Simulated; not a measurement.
# Se8Ho4Cu2K2, r2SCAN: a self-consistent calculation at fixed positions

Program: an electronic-structure code (development build), plane waves with its own PAW datasets. The cell is strained, with displaced atoms. It was generated, and needn't be a real material.

## Input

Lengths are in Å, energies in eV and positions fractional. Keys for the starting density, mixing and convergence are left out.

```yaml
crystal:
  lattice:
    - [3.939314, -0.113002, 0.065064]
    - [2.160697, -6.995384, 0.112219]
    - [-0.226435, 0.164041, -14.394212]
  atoms:
    - { symbol: Se, position: [0.437183, 0.12426, 0.747918] }
    - { symbol: Se, position: [0.549182, 0.875785, 0.254137] }
    - { symbol: Se, position: [0.01227, 0.999176, 0.001512] }
    - { symbol: Se, position: [0.989576, 0.002854, 0.501709] }
    - { symbol: Se, position: [0.713538, 0.544166, 0.883704] }
    - { symbol: Se, position: [0.259255, 0.456673, 0.390557] }
    - { symbol: Se, position: [0.264784, 0.469307, 0.111166] }
    - { symbol: Se, position: [0.723337, 0.534456, 0.607712] }
    - { symbol: Ho, position: [0.635782, 0.733984, 0.066895] }
    - { symbol: Ho, position: [0.364958, 0.261075, 0.566643] }
    - { symbol: Ho, position: [0.365402, 0.270667, 0.934115] }
    - { symbol: Ho, position: [0.625989, 0.732455, 0.436194] }
    - { symbol: Cu, position: [0.84333, 0.317141, 0.752466] }
    - { symbol: Cu, position: [0.150049, 0.686599, 0.249415] }
    - { symbol: K, position: [0.1034, 0.75816, 0.749598] }
    - { symbol: K, position: [0.899328, 0.226493, 0.251643] }
kpoints:
  mp_grid: { grid: [5, 3, 2], shift: [0.0, 0.0, 0.5] }
magnetization:
  spin_polarized: false
scf:
  occupations: { method: gaussian, width: 0.0213 }
  lower_state_search: standard
hamiltonian:
  pseudopotentials: { kind: paw }
  xc: r2scan
basis:
  ecutwfc: 500
```

## Result

- Free energy: -105509.0434 eV per cell, -6594.3152 eV per atom (its zero depends on the PAW datasets)
- Energy extrapolated to zero smearing: -105509.0214 eV per cell
- Valence electrons: 268
- k-points at the start of the run: 15
- Spin: not polarised

Electrons near each atom are the smooth valence density's integral over a sphere (radii in Å: Se 1.40, Ho 1.40, Cu 1.40, K 1.40). The spheres may overlap, only waves up to 11 Å⁻¹ are summed, and the values aren't ionic charges.

| Atom | Electrons |
|---|---|
| Se 1 | 15.23 |
| Se 2 | 15.25 |
| Se 3 | 15.15 |
| Se 4 | 15.17 |
| Se 5 | 15.18 |
| Se 6 | 15.17 |
| Se 7 | 15.20 |
| Se 8 | 15.19 |
| Ho 9 | 18.88 |
| Ho 10 | 18.89 |
| Ho 11 | 18.84 |
| Ho 12 | 18.86 |
| Cu 13 | 18.65 |
| Cu 14 | 18.64 |
| K 15 | 7.88 |
| K 16 | 7.88 |

Long-wave Fourier components of the smooth valence density, as its integral over the cell times exp(-iG·r), in electrons:

| h k l | d, Å | Re | Im |
|---|---|---|---|
| 0 0 1 | 14.386 | -1.15 | 0.49 |
| 0 0 2 | 7.193 | 10.1 | -0.09 |
| 0 1 0 | 6.929 | -27.3 | 0.47 |
| 0 1 -1 | 6.296 | -59.3 | 2.64 |
| 0 1 1 | 6.191 | 57.5 | 0.27 |
| 0 1 -2 | 5.045 | 5.65 | 0.78 |
| 0 1 2 | 4.938 | 6.58 | -1.27 |
| 0 0 3 | 4.795 | -2.09 | -0.28 |
| 0 1 -3 | 3.983 | -10.6 | -2.88 |
| 0 1 3 | 3.904 | 17.0 | 0.42 |
| 1 1 0 | 3.840 | -19.4 | -1.75 |
| 1 1 -1 | 3.745 | -19.5 | -0.41 |
| 1 0 0 | 3.730 | -18.7 | -1.79 |
| 1 1 1 | 3.677 | 22.6 | 1.12 |

This state isn't known to be the ground state.
